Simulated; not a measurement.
# Mo3B2Ce, PBE: a self-consistent calculation at fixed positions

Program: an electronic-structure code (development build), plane waves with its own PAW datasets. The cell is a known structure type with other elements put in, at an estimated volume. It was generated, and needn't be a real material.

## Input

Lengths are in Å, energies in eV and positions fractional. Keys for the starting density, mixing and convergence are left out.

```yaml
crystal:
  lattice:
    - [2.85033403, 4.93692097, 0.0]
    - [-2.85033403, 4.93692097, 0.0]
    - [0.0, 0.0, 3.22089311]
  atoms:
    - { symbol: Mo, position: [0.5, 0.5, 0.5] }
    - { symbol: Mo, position: [0.5, 0.0, 0.5] }
    - { symbol: Mo, position: [0.0, 0.5, 0.5] }
    - { symbol: B, position: [0.3333, 0.3334, 0.0] }
    - { symbol: B, position: [0.6666, 0.6667, 0.0] }
    - { symbol: Ce, position: [0.0, 0.0, 0.0] }
kpoints:
  mp_grid: { grid: [4, 4, 6], shift: [0.0, 0.0, 0.0] }
magnetization:
  spin_polarized: true
scf:
  occupations: { method: fermi_dirac }
hamiltonian:
  pseudopotentials: { kind: paw }
  xc: pbe
basis:
  ecutwfc: 420
```

## Result

- Free energy: -21755.9242 eV per cell, -3625.9874 eV per atom (its zero depends on the PAW datasets)
- Energy extrapolated to zero smearing: -21755.7839 eV per cell
- Valence electrons: 60
- k-points at the start of the run: 28
- Spin: collinear, with every site's spin moment under 0.01 μB

Electrons near each atom are the smooth valence density's integral over a sphere (radii in Å: Mo 1.40, B 1.15, Ce 1.40). The spheres may overlap, only waves up to 11 Å⁻¹ are summed, and the values aren't ionic charges.

| Atom | Electrons |
|---|---|
| Mo 1 | 12.81 |
| Mo 2 | 12.81 |
| Mo 3 | 12.81 |
| B 4 | 3.02 |
| B 5 | 3.02 |
| Ce 6 | 9.44 |

Long-wave Fourier components of the smooth valence density, as its integral over the cell times exp(-iG·r), in electrons:

| h k l | d, Å | Re | Im |
|---|---|---|---|
| 0 1 0 | 4.937 | -5.15 | 0.00 |
| 1 0 0 | 4.937 | -5.15 | 0.00 |
| 1 1 0 | 4.937 | -5.14 | 0.00 |
| 0 0 1 | 3.221 | -16.6 | 0.00 |
| 1 -1 0 | 2.850 | -0.57 | 0.00 |
| 1 2 0 | 2.850 | -0.57 | 0.00 |
| 2 1 0 | 2.850 | -0.57 | 0.00 |
| 0 1 1 | 2.698 | 9.36 | 0.00 |
| 0 1 -1 | 2.698 | 9.36 | 0.00 |
| 1 0 1 | 2.698 | 9.36 | 0.00 |
| 1 0 -1 | 2.698 | 9.36 | 0.00 |
| 1 1 1 | 2.698 | 9.36 | 0.00 |
| 1 1 -1 | 2.698 | 9.36 | 0.00 |
| 0 2 0 | 2.469 | 20.1 | 0.00 |

This state isn't known to be the ground state. An open f shell has many self-consistent states, and a run often ends in a higher one.
